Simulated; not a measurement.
# LuSn3, PBE: a self-consistent calculation at fixed positions

Program: an electronic-structure code (development build), plane waves with its own PAW datasets. The cell is a known structure type with other elements put in, then strained and with its atoms displaced. It was generated, and needn't be a real material.

## Input

Lengths are in Å, energies in eV and positions fractional. Keys for the starting density, mixing and convergence are left out.

```yaml
crystal:
  lattice:
    - [4.598298, 0.025573, 0.0208]
    - [0.025573, 4.718692, -0.182602]
    - [0.0208, -0.182602, 4.720667]
  atoms:
    - { symbol: Lu, position: [0.06359, 0.895022, 0.898341] }
    - { symbol: Sn, position: [0.98753, 0.504358, 0.511025] }
    - { symbol: Sn, position: [0.483737, 0.065886, 0.518473] }
    - { symbol: Sn, position: [0.464425, 0.526822, 0.024371] }
kpoints:
  mp_grid: { grid: [4, 4, 4], shift: [0.0, 0.0, 0.0] }
magnetization:
  spin_polarized: false
scf:
  occupations: { method: gaussian, width: 0.0132 }
  lower_state_search: "off"
hamiltonian:
  pseudopotentials: { kind: paw }
  xc: pbe
basis:
  ecutwfc: 420
```

## Result

- Free energy: -32803.8846 eV per cell, -8200.9712 eV per atom (its zero depends on the PAW datasets)
- Energy extrapolated to zero smearing: -32803.8845 eV per cell
- Valence electrons: 67
- k-points at the start of the run: 36
- Spin: not polarised

Electrons near each atom are the smooth valence density's integral over a sphere (radii in Å: Lu 1.40, Sn 1.40). The spheres may overlap, only waves up to 11 Å⁻¹ are summed, and the values aren't ionic charges.

| Atom | Electrons |
|---|---|
| Lu 1 | 23.14 |
| Sn 2 | 12.37 |
| Sn 3 | 12.29 |
| Sn 4 | 12.33 |

Long-wave Fourier components of the smooth valence density, as the integral over the cell of the density times exp(-iG·r), in electrons:

| h k l | d, Å | Re | Im |
|---|---|---|---|
| 0 0 1 | 4.710 | 5.84 | 12.9 |
| 0 1 0 | 4.708 | 4.85 | 10.7 |
| 1 0 0 | 4.598 | 8.62 | -10.8 |
| 0 1 -1 | 3.466 | 9.78 | 3.61 |
| 1 1 0 | 3.308 | 9.08 | 7.42 |
| 1 0 1 | 3.306 | 8.77 | 3.47 |
| 1 0 -1 | 3.275 | 0.76 | -18.2 |
| 1 -1 0 | 3.271 | 0.42 | -17.7 |
| 0 1 1 | 3.208 | -2.44 | 23.4 |
| 1 1 -1 | 2.770 | 37.5 | -5.05 |
| 1 -1 1 | 2.766 | 36.7 | -1.66 |
| 1 1 1 | 2.649 | 30.8 | 8.53 |
| 1 -1 -1 | 2.613 | 16.7 | -6.37 |
| 0 0 2 | 2.355 | 22.8 | 9.61 |

This state isn't known to be the ground state.
